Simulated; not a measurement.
# NH3, a composed functional: a self-consistent calculation at fixed positions

Program: an electronic-structure code (development build), plane waves with its own PAW datasets. The system is an isolated atom, molecule or cluster in a periodic box.

## Input

Lengths are in Å, energies in eV and positions fractional. Keys for the starting density, mixing and convergence are left out.

```yaml
crystal:
  lattice:
    - [11.257273, 0.0, 0.0]
    - [0.0, 11.9493, 0.0]
    - [0.0, 0.0, 11.797459]
  atoms:
    - { symbol: "N", position: [0.479037994, 0.501612923, 0.502460936] }
    - { symbol: H, position: [0.517900259, 0.436392527, 0.545284473] }
    - { symbol: H, position: [0.536780809, 0.526735582, 0.442009171] }
    - { symbol: H, position: [0.463219191, 0.563607473, 0.557990829] }
kpoints:
  mp_grid: { grid: [1, 1, 1], shift: [0.0, 0.0, 0.0] }
magnetization:
  spin_polarized: false
scf:
  occupations: { method: fermi_dirac }
  lower_state_search: "off"
hamiltonian:
  pseudopotentials: { kind: paw }
  xc: { exchange: { rpbe: 0.45, rpw86: 0.55 }, correlation: lda }
basis:
  ecutwfc: 420
```

## Result

- Free energy: -444.8945 eV per cell, -111.2236 eV per atom (its zero depends on the PAW datasets)
- Energy extrapolated to zero smearing: -444.8945 eV per cell
- Valence electrons: 8
- k-points at the start of the run: 1
- Spin: not polarised

Electrons near each atom are the smooth valence density's integral over a sphere (radii in Å: N 1.02, H 0.66). The spheres may overlap, only waves up to 11 Å⁻¹ are summed, and the values aren't ionic charges.

| Atom | Electrons |
|---|---|
| N 1 | 5.45 |
| H 2 | 0.95 |
| H 3 | 0.98 |
| H 4 | 0.99 |

Long-wave Fourier components of the smooth valence density, as its integral over the cell times exp(-iG·r), in electrons:

| h k l | d, Å | Re | Im |
|---|---|---|---|
| 0 1 0 | 11.949 | -7.64 | 0.17 |
| 0 0 1 | 11.797 | -7.64 | 0.29 |
| 1 0 0 | 11.257 | -7.62 | -0.65 |
| 0 1 1 | 8.395 | 7.31 | -0.40 |
| 0 1 -1 | 8.395 | 7.29 | 0.10 |
| 1 1 0 | 8.194 | 7.33 | 0.47 |
| 1 -1 0 | 8.194 | 7.23 | 0.79 |
| 1 0 1 | 8.144 | 7.34 | 0.35 |
| 1 0 -1 | 8.144 | 7.20 | 0.91 |
| 1 1 1 | 6.730 | -7.09 | -0.19 |
| 1 1 -1 | 6.730 | -6.93 | -0.75 |
| 1 -1 1 | 6.730 | -6.97 | -0.55 |
| 1 -1 -1 | 6.730 | -6.86 | -0.96 |
| 0 2 0 | 5.975 | 6.68 | -0.32 |

This state isn't known to be the ground state.
